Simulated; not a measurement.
# Ba2O6Ti2, PBE +U: a self-consistent calculation at fixed positions

Program: an electronic-structure code (development build), plane waves with its own PAW datasets. The cell matches entry 4124842 of the Crystallography Open Database, at 1.034 times its volume per atom.

## Input

Lengths are in Å, energies in eV and positions fractional. Keys for the starting density, mixing and convergence are left out.

```yaml
crystal:
  lattice:
    - [8.1572027, 0.0, 0.0]
    - [0.0, 4.07860135, 0.0]
    - [0.0, 0.0, 4.07860135]
  atoms:
    - { symbol: Ba, position: [0.0, 0.0, 0.0] }
    - { symbol: Ba, position: [0.5, 0.0, 0.0] }
    - { symbol: O, position: [0.25, 0.5, 0.0] }
    - { symbol: O, position: [0.75, 0.5, 0.0] }
    - { symbol: O, position: [0.0, 0.5, 0.5] }
    - { symbol: O, position: [0.5, 0.5, 0.5] }
    - { symbol: O, position: [0.25, 0.0, 0.5] }
    - { symbol: O, position: [0.75, 0.0, 0.5] }
    - { symbol: Ti, position: [0.25, 0.5, 0.5] }
    - { symbol: Ti, position: [0.75, 0.5, 0.5] }
kpoints:
  mp_grid: { grid: [3, 5, 5], shift: [0.5, 0.0, 0.0] }
magnetization:
  spin_polarized: true
scf:
  occupations: { method: fermi_dirac }
hamiltonian:
  pseudopotentials: { kind: paw }
  xc: pbe
  hubbard:
    projectors: all-electron-ortho-atomic
    sites:
      - { species: Ti, l: d, u_eff: 6.92 }
      - { species: O, l: p, u_eff: 3.89 }
basis:
  ecutwfc: 420
```

## Result

- Free energy: -20299.5239 eV per cell, -2029.9524 eV per atom (its zero depends on the PAW datasets)
- Energy extrapolated to zero smearing: -20299.5239 eV per cell
- Valence electrons: 80
- k-points at the start of the run: 12
- Spin: collinear, with every site's spin moment under 0.01 μB

Electrons near each atom are the smooth valence density's integral over a sphere (radii in Å: Ba 1.40, O 0.95, Ti 1.40). The spheres may overlap, only waves up to 11 Å⁻¹ are summed, and the values aren't ionic charges.

| Atom | Electrons |
|---|---|
| Ba 1 | 7.40 |
| Ba 2 | 7.40 |
| O 3 | 5.76 |
| O 4 | 5.76 |
| O 5 | 5.76 |
| O 6 | 5.76 |
| O 7 | 5.76 |
| O 8 | 5.76 |
| Ti 9 | 11.12 |
| Ti 10 | 11.12 |

Long-wave Fourier components of the smooth valence density, as its integral over the cell times exp(-iG·r), in electrons:

| h k l | d, Å | Re | Im |
|---|---|---|---|
| 0 0 1 | 4.079 | -16.8 | 0.00 |
| 0 1 0 | 4.079 | -16.8 | 0.00 |
| 2 0 0 | 4.079 | -16.8 | 0.00 |
| 0 1 1 | 2.884 | 10.9 | 0.00 |
| 0 1 -1 | 2.884 | 10.9 | 0.00 |
| 2 0 1 | 2.884 | 10.9 | 0.00 |
| 2 0 -1 | 2.884 | 10.9 | 0.00 |
| 2 1 0 | 2.884 | 10.9 | 0.00 |
| 2 -1 0 | 2.884 | 10.9 | 0.00 |
| 2 1 1 | 2.355 | 15.1 | 0.00 |
| 2 1 -1 | 2.355 | 15.1 | 0.00 |
| 2 -1 1 | 2.355 | 15.1 | 0.00 |
| 2 -1 -1 | 2.355 | 15.1 | 0.00 |
| 0 0 2 | 2.039 | 30.6 | 0.00 |

This state isn't known to be the ground state.
